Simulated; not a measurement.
# Ca8, a composed functional: a self-consistent calculation at fixed positions

Program: an electronic-structure code (development build), plane waves with its own PAW datasets. The cell is strained, with displaced atoms. It was generated, and needn't be a real material.

## Input

Lengths are in Å, energies in eV and positions fractional. Keys for the starting density, mixing and convergence are left out.

```yaml
crystal:
  lattice:
    - [-0.340546, 5.648951, 5.534083]
    - [5.478235, -0.234698, 5.428235]
    - [5.374074, 5.438942, -0.130538]
  atoms:
    - { symbol: Ca, position: [0.017246, 0.00324, 0.97643] }
    - { symbol: Ca, position: [0.988834, 0.02948, 0.478727] }
    - { symbol: Ca, position: [0.013032, 0.53727, 0.975077] }
    - { symbol: Ca, position: [0.946298, 0.505901, 0.545136] }
    - { symbol: Ca, position: [0.505741, 0.944553, 0.024259] }
    - { symbol: Ca, position: [0.501854, 0.012091, 0.47258] }
    - { symbol: Ca, position: [0.522134, 0.527709, 0.023306] }
    - { symbol: Ca, position: [0.52058, 0.470518, 0.513754] }
kpoints:
  mp_grid: { grid: [3, 3, 3], shift: [0.5, 0.5, 0.0] }
magnetization:
  spin_polarized: false
scf:
  occupations: { method: methfessel_paxton, width: 0.0357 }
  lower_state_search: "off"
hamiltonian:
  pseudopotentials: { kind: paw }
  xc: { exchange: r2scan, correlation: pbesol }
basis:
  ecutwfc: 500
```

## Result

- Free energy: -14599.0305 eV per cell, -1824.8788 eV per atom (its zero depends on the PAW datasets)
- Energy extrapolated to zero smearing: -14599.0308 eV per cell
- Valence electrons: 80
- k-points at the start of the run: 14
- Spin: not polarised

Electrons near each atom are the smooth valence density's integral over a sphere (radii in Å: Ca 1.40). The spheres may overlap, only waves up to 11 Å⁻¹ are summed, and the values aren't ionic charges.

| Atom | Electrons |
|---|---|
| Ca 1 | 8.29 |
| Ca 2 | 8.29 |
| Ca 3 | 8.29 |
| Ca 4 | 8.29 |
| Ca 5 | 8.31 |
| Ca 6 | 8.28 |
| Ca 7 | 8.32 |
| Ca 8 | 8.30 |

Long-wave Fourier components of the smooth valence density, as its integral over the cell times exp(-iG·r), in electrons:

| h k l | d, Å | Re | Im |
|---|---|---|---|
| 1 0 0 | 6.716 | -0.43 | 4.54 |
| 0 1 0 | 6.547 | -0.18 | 2.74 |
| 0 0 1 | 6.394 | 0.19 | 0.57 |
| 1 1 1 | 6.194 | -0.69 | -2.63 |
| 1 0 1 | 5.648 | 0.32 | 2.23 |
| 0 1 1 | 5.580 | -0.19 | 3.69 |
| 1 1 0 | 5.543 | 0.66 | -5.64 |
| 1 -1 0 | 4.136 | 0.49 | -2.16 |
| 1 0 -1 | 4.019 | 0.80 | -9.10 |
| 0 1 -1 | 3.970 | -0.33 | 11.9 |
| 2 1 1 | 3.942 | 0.82 | 5.71 |
| 1 2 1 | 3.851 | 1.65 | 0.46 |
| 1 1 2 | 3.821 | -0.95 | -2.36 |
| 1 -1 -1 | 3.481 | -1.18 | 4.80 |

This state isn't known to be the ground state.
